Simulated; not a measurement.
# Na2ZrH2O6, a composed functional +U: a self-consistent calculation at fixed positions

Program: an electronic-structure code (development build), plane waves with its own PAW datasets. The cell is a known structure type with other elements put in, at an estimated volume. It was generated, and needn't be a real material.

## Input

Lengths are in Å, energies in eV and positions fractional. Keys for the starting density, mixing and convergence are left out.

```yaml
crystal:
  lattice:
    - [5.628096, 0.0, 0.0]
    - [-2.814048, 4.874079, 0.0]
    - [0.0, 0.0, 5.795339]
  atoms:
    - { symbol: Na, position: [0.3333, 0.6667, 0.298] }
    - { symbol: Na, position: [0.6667, 0.3333, 0.702] }
    - { symbol: Zr, position: [0.0, 0.0, 0.0] }
    - { symbol: H, position: [0.3333, 0.6667, 0.554] }
    - { symbol: H, position: [0.6667, 0.3333, 0.446] }
    - { symbol: O, position: [0.18, 0.82, 0.214] }
    - { symbol: O, position: [0.18, 0.36, 0.214] }
    - { symbol: O, position: [0.64, 0.82, 0.214] }
    - { symbol: O, position: [0.82, 0.18, 0.786] }
    - { symbol: O, position: [0.82, 0.64, 0.786] }
    - { symbol: O, position: [0.36, 0.18, 0.786] }
kpoints:
  mp_grid: { grid: [4, 4, 3], shift: [0.0, 0.0, 0.0] }
magnetization:
  spin_polarized: false
scf:
  occupations: { method: fermi_dirac, width: 0.058 }
  lower_state_search: "off"
hamiltonian:
  pseudopotentials: { kind: paw }
  xc:
    exchange: { pbe: { weight: 1.0, kappa: 0.753, mu: 0.1668 } }
    correlation: pbe
  hubbard:
    projectors: all-electron-ortho-atomic
    sites: [{ species: Zr, l: d, u_eff: 1.41 }]
basis:
  ecutwfc: 420
```

## Result

- Free energy: -10485.0004 eV per cell, -953.1819 eV per atom (its zero depends on the PAW datasets)
- Energy extrapolated to zero smearing: -10484.8959 eV per cell
- Valence electrons: 68
- k-points at the start of the run: 17
- Spin: not polarised

Electrons near each atom are the smooth valence density's integral over a sphere (radii in Å: Na 1.40, Zr 1.40, H 0.66, O 0.95). The spheres may overlap, only waves up to 11 Å⁻¹ are summed, and the values aren't ionic charges.

| Atom | Electrons |
|---|---|
| Na 1 | 12.71 |
| Na 2 | 12.71 |
| Zr 3 | 10.11 |
| H 4 | 0.42 |
| H 5 | 0.42 |
| O 6 | 5.51 |
| O 7 | 5.51 |
| O 8 | 5.51 |
| O 9 | 5.51 |
| O 10 | 5.51 |
| O 11 | 5.51 |

Eigenvalues of the Hubbard occupation matrices (for one spin):

- Zr 3 4d: 0.17 0.17 0.17 0.29 0.29

Long-wave Fourier components of the smooth valence density, as its integral over the cell times exp(-iG·r), in electrons:

| h k l | d, Å | Re | Im |
|---|---|---|---|
| 0 0 1 | 5.795 | 10.6 | 0.00 |
| 1 0 0 | 4.874 | 2.45 | 0.00 |
| 0 1 0 | 4.874 | 2.45 | 0.00 |
| 1 -1 0 | 4.874 | 2.45 | 0.00 |
| 1 0 1 | 3.730 | -11.4 | 0.00 |
| 1 0 -1 | 3.730 | 31.8 | 0.00 |
| 0 1 1 | 3.730 | 31.8 | 0.00 |
| 0 1 -1 | 3.730 | -11.4 | 0.00 |
| 1 -1 1 | 3.730 | 31.8 | 0.00 |
| 1 -1 -1 | 3.730 | -11.3 | 0.00 |
| 0 0 2 | 2.898 | -27.6 | 0.00 |
| 1 1 0 | 2.814 | 11.2 | 0.00 |
| 2 -1 0 | 2.814 | 11.2 | 0.00 |
| 1 -2 0 | 2.814 | 11.2 | 0.00 |

This state isn't known to be the ground state.
